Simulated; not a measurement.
# Fe2F4, r2SCAN +U: a self-consistent calculation at fixed positions

Program: an electronic-structure code (development build), plane waves with its own PAW datasets. The cell is a known structure type with other elements put in, at an estimated volume. It was generated, and needn't be a real material.

## Input

Lengths are in Å, energies in eV and positions fractional. Keys for the starting density, mixing and convergence are left out.

```yaml
crystal:
  lattice:
    - [4.94878472, 0.0, 0.0]
    - [0.0, 4.94878472, 0.0]
    - [0.0, 0.0, 3.25309193]
  atoms:
    - { symbol: Fe, position: [0.0, 0.0, 0.0], spin: 4.0 }
    - { symbol: Fe, position: [0.5, 0.5, 0.5], spin: -4.0 }
    - { symbol: F, position: [0.304, 0.304, 0.0] }
    - { symbol: F, position: [0.696, 0.696, 0.0] }
    - { symbol: F, position: [0.804, 0.196, 0.5] }
    - { symbol: F, position: [0.196, 0.804, 0.5] }
kpoints:
  mp_grid: { grid: [4, 4, 6], shift: [0.5, 0.5, 0.5] }
magnetization:
  spin_polarized: true
scf:
  occupations: { method: fermi_dirac }
hamiltonian:
  pseudopotentials: { kind: paw }
  xc: r2scan
  hubbard:
    projectors: all-electron-ortho-atomic
    sites: [{ species: Fe, l: d, u_eff: 2.48 }]
basis:
  ecutwfc: 500
```

## Result

- Free energy: -12212.5776 eV per cell, -2035.4296 eV per atom (its zero depends on the PAW datasets)
- Energy extrapolated to zero smearing: -12212.5776 eV per cell
- Valence electrons: 60
- k-points at the start of the run: 18
- Spin: collinear
- Total spin moment of the cell: about 0.0 μB

Electrons near each atom are the smooth valence density's integral over a sphere (radii in Å: Fe 1.40, F 0.96). The spheres may overlap, only waves up to 11 Å⁻¹ are summed, and the values aren't ionic charges. The spin moments are the program's own, from other spheres that don't overlap.

| Atom | Electrons | Spin moment, μB |
|---|---|---|
| Fe 1 | 15.06 | 3.54 |
| Fe 2 | 15.06 | -3.54 |
| F 3 | 6.75 | -0.01 |
| F 4 | 6.75 | -0.01 |
| F 5 | 6.75 | 0.01 |
| F 6 | 6.75 | 0.01 |

Long-wave Fourier components of the smooth valence density, as its integral over the cell times exp(-iG·r), in electrons:

| h k l | d, Å | Re | Im |
|---|---|---|---|
| 1 1 0 | 3.499 | 26.8 | 0.00 |
| 1 -1 0 | 3.499 | 26.8 | 0.00 |
| 0 1 1 | 2.718 | 14.4 | 0.00 |
| 0 1 -1 | 2.718 | 14.4 | 0.00 |
| 1 0 1 | 2.718 | 14.4 | 0.00 |
| 1 0 -1 | 2.718 | 14.4 | 0.00 |
| 0 2 0 | 2.474 | 5.04 | 0.00 |
| 2 0 0 | 2.474 | 5.04 | 0.00 |
| 1 1 1 | 2.383 | -16.7 | 0.00 |
| 1 1 -1 | 2.383 | -16.7 | 0.00 |
| 1 -1 1 | 2.383 | 16.7 | 0.00 |
| 1 -1 -1 | 2.383 | 16.7 | 0.00 |
| 1 2 0 | 2.213 | 10.7 | 0.00 |
| 1 -2 0 | 2.213 | -10.7 | 0.00 |

This state isn't known to be the ground state.
